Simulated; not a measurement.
# Sb2I6Br, PBE with spin-orbit coupling: a self-consistent calculation at fixed positions

Program: an electronic-structure code (development build), plane waves with its own PAW datasets. The cell is a crystal's, with a point defect. It was generated, and needn't be a real material.

## Input

Lengths are in Å, energies in eV and positions fractional. Keys for the starting density, mixing and convergence are left out.

```yaml
crystal:
  lattice:
    - [3.858831, 6.770002, -0.037192]
    - [-3.924278, 6.807788, 0.01045]
    - [-0.022557, -4.54031, 7.292301]
  atoms:
    - { symbol: Sb, position: [0.235682, 0.171398, 0.55611] }
    - { symbol: Sb, position: [0.818042, 0.83151, 0.473109] }
    - { symbol: I, position: [0.375481, 0.086238, 0.215397] }
    - { symbol: I, position: [0.764454, 0.353869, 0.240692] }
    - { symbol: I, position: [0.066977, 0.763698, 0.236314] }
    - { symbol: I, position: [0.57452, 0.943272, 0.776799] }
    - { symbol: I, position: [0.255738, 0.571897, 0.743387] }
    - { symbol: I, position: [0.934985, 0.284157, 0.770216] }
    - { symbol: Br, position: [0.353356, 0.349806, 0.012623] }
kpoints:
  mp_grid: { grid: [3, 3, 3], shift: [0.5, 0.0, 0.0] }
magnetization:
  noncollinear: true
  spin_orbit: true
scf:
  occupations: { method: fermi_dirac }
hamiltonian:
  pseudopotentials: { kind: paw_fr }
  xc: pbe
basis:
  ecutwfc: 420
```

## Result

- Free energy: -60852.8353 eV per cell, -6761.4261 eV per atom (its zero depends on the PAW datasets)
- Energy extrapolated to zero smearing: -60852.7578 eV per cell
- Valence electrons: 139
- k-points at the start of the run: 14
- Spin: spinor wavefunctions, with every site's spin moment under 0.01 μB

Electrons near each atom are the smooth valence density's integral over a sphere (radii in Å: Sb 1.40, I 1.40, Br 1.40). The spheres may overlap, only waves up to 11 Å⁻¹ are summed, and the values aren't ionic charges.

| Atom | Electrons |
|---|---|
| Sb 1 | 12.85 |
| Sb 2 | 12.69 |
| I 3 | 14.99 |
| I 4 | 14.98 |
| I 5 | 14.99 |
| I 6 | 15.07 |
| I 7 | 15.04 |
| I 8 | 14.98 |
| Br 9 | 6.03 |

Long-wave Fourier components of the smooth valence density, as its integral over the cell times exp(-iG·r), in electrons:

| h k l | d, Å | Re | Im |
|---|---|---|---|
| 0 0 1 | 7.283 | -10.2 | 1.85 |
| 0 1 0 | 6.492 | 11.4 | -12.4 |
| 1 1 -1 | 6.490 | 7.80 | 10.7 |
| 1 0 0 | 6.404 | 7.29 | -9.66 |
| 1 0 -1 | 5.758 | -17.5 | 1.39 |
| 1 1 0 | 5.756 | -20.4 | 7.98 |
| 0 1 -1 | 5.739 | -13.6 | -1.07 |
| 0 1 1 | 4.272 | -5.41 | -11.4 |
| 1 1 -2 | 4.264 | -11.8 | 4.81 |
| 1 0 1 | 4.214 | -3.41 | -6.78 |
| 1 2 -1 | 3.929 | -0.37 | -1.80 |
| 2 1 -1 | 3.896 | -20.0 | -7.43 |
| 1 -1 0 | 3.891 | -13.4 | -3.12 |
| 1 0 -2 | 3.685 | 15.0 | -1.16 |

This state isn't known to be the ground state.
